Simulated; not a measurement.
# B, PBE: a self-consistent calculation at fixed positions

Program: an electronic-structure code (development build), plane waves with its own PAW datasets. The system is an isolated atom, molecule or cluster in a periodic box.

## Input

Lengths are in Å, energies in eV and positions fractional. Keys for the starting density, mixing and convergence are left out.

```yaml
crystal:
  lattice:
    - [9.661026, 0.0, 0.0]
    - [0.0, 9.534698, 0.0]
    - [0.0, 0.0, 11.760775]
  atoms:
    - { symbol: B, position: [0.377637, 0.730912, 0.117286] }
kpoints:
  mp_grid: { grid: [1, 1, 1], shift: [0.0, 0.0, 0.0] }
magnetization:
  spin_polarized: false
scf:
  occupations: { method: fermi_dirac }
  lower_state_search: "off"
hamiltonian:
  pseudopotentials: { kind: paw }
  xc: pbe
basis:
  ecutwfc: 420
```

## Result

- Free energy: -149.4827 eV per cell, -149.4827 eV per atom (its zero depends on the PAW datasets)
- Energy extrapolated to zero smearing: -149.3475 eV per cell
- Valence electrons: 3
- k-points at the start of the run: 1
- Spin: not polarised

Electrons near each atom are the smooth valence density's integral over a sphere (radii in Å: B 1.15). The spheres may overlap, only waves up to 11 Å⁻¹ are summed, and the values aren't ionic charges.

| Atom | Electrons |
|---|---|
| B 1 | 1.88 |

Long-wave Fourier components of the smooth valence density, as its integral over the cell times exp(-iG·r), in electrons:

| h k l | d, Å | Re | Im |
|---|---|---|---|
| 0 0 1 | 11.761 | 2.07 | -1.88 |
| 1 0 0 | 9.661 | -1.94 | -1.88 |
| 0 1 0 | 9.535 | -0.32 | 2.68 |
| 1 0 1 | 7.465 | -2.53 | -0.08 |
| 1 0 -1 | 7.465 | -0.16 | -2.52 |
| 0 1 1 | 7.407 | 1.46 | 2.06 |
| 0 1 -1 | 7.407 | -1.90 | 1.65 |
| 1 1 0 | 6.786 | 1.90 | -1.54 |
| 1 -1 0 | 6.786 | -1.48 | 1.95 |
| 0 0 2 | 5.880 | 0.22 | -2.27 |
| 1 1 1 | 5.878 | 0.35 | -2.26 |
| 1 1 -1 | 5.878 | 2.28 | 0.12 |
| 1 -1 1 | 5.878 | 0.20 | 2.28 |
| 1 -1 -1 | 5.878 | -2.25 | 0.42 |

This state isn't known to be the ground state.
